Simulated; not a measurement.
# SeCs2Cl6, a composed functional: a self-consistent calculation at fixed positions

Program: an electronic-structure code (development build), plane waves with its own PAW datasets. The cell is a known structure type with other elements put in, at an estimated volume. It was generated, and needn't be a real material.

## Input

Lengths are in Å, energies in eV and positions fractional. Keys for the starting density, mixing and convergence are left out.

```yaml
crystal:
  lattice:
    - [0.0, 5.005331, 5.005331]
    - [5.005331, 0.0, 5.005331]
    - [5.005331, 5.005331, 0.0]
  atoms:
    - { symbol: Se, position: [0.0, 0.0, 0.0] }
    - { symbol: Cs, position: [0.25, 0.25, 0.25] }
    - { symbol: Cs, position: [0.75, 0.75, 0.75] }
    - { symbol: Cl, position: [0.76, 0.24, 0.24] }
    - { symbol: Cl, position: [0.24, 0.76, 0.24] }
    - { symbol: Cl, position: [0.24, 0.76, 0.76] }
    - { symbol: Cl, position: [0.76, 0.24, 0.76] }
    - { symbol: Cl, position: [0.24, 0.24, 0.76] }
    - { symbol: Cl, position: [0.76, 0.76, 0.24] }
kpoints:
  mp_grid: { grid: [3, 3, 3], shift: [0.0, 0.0, 0.0] }
magnetization:
  spin_polarized: false
scf:
  occupations: { method: gaussian, width: 0.0676 }
  lower_state_search: "off"
hamiltonian:
  pseudopotentials: { kind: paw }
  xc: { exchange: { rpbe: 0.73, b88: 0.27 }, correlation: pbe }
basis:
  ecutwfc: 420
```

## Result

- Free energy: -23353.8747 eV per cell, -2594.8750 eV per atom (its zero depends on the PAW datasets)
- Energy extrapolated to zero smearing: -23353.8747 eV per cell
- Valence electrons: 76
- k-points at the start of the run: 4
- Spin: not polarised

Electrons near each atom are the smooth valence density's integral over a sphere (radii in Å: Se 1.40, Cs 1.40, Cl 1.28). The spheres may overlap, only waves up to 11 Å⁻¹ are summed, and the values aren't ionic charges.

| Atom | Electrons |
|---|---|
| Se 1 | 14.88 |
| Cs 2 | 6.73 |
| Cs 3 | 6.73 |
| Cl 4 | 6.21 |
| Cl 5 | 6.21 |
| Cl 6 | 6.21 |
| Cl 7 | 6.21 |
| Cl 8 | 6.21 |
| Cl 9 | 6.21 |

Long-wave Fourier components of the smooth valence density, as its integral over the cell times exp(-iG·r), in electrons:

| h k l | d, Å | Re | Im |
|---|---|---|---|
| 0 0 1 | 5.780 | 16.1 | 0.00 |
| 0 1 0 | 5.780 | 16.1 | 0.00 |
| 1 0 0 | 5.780 | 16.1 | 0.00 |
| 1 1 1 | 5.780 | 16.1 | 0.00 |
| 0 1 1 | 5.005 | 12.7 | 0.00 |
| 1 0 1 | 5.005 | 12.7 | 0.00 |
| 1 1 0 | 5.005 | 12.7 | 0.00 |
| 0 1 -1 | 3.539 | 11.1 | 0.00 |
| 1 0 -1 | 3.539 | 11.1 | 0.00 |
| 1 1 2 | 3.539 | 11.1 | 0.00 |
| 1 2 1 | 3.539 | 11.1 | 0.00 |
| 1 -1 0 | 3.539 | 11.1 | 0.00 |
| 2 1 1 | 3.539 | 11.1 | 0.00 |
| 0 1 2 | 3.018 | 10.2 | 0.00 |

This state isn't known to be the ground state.
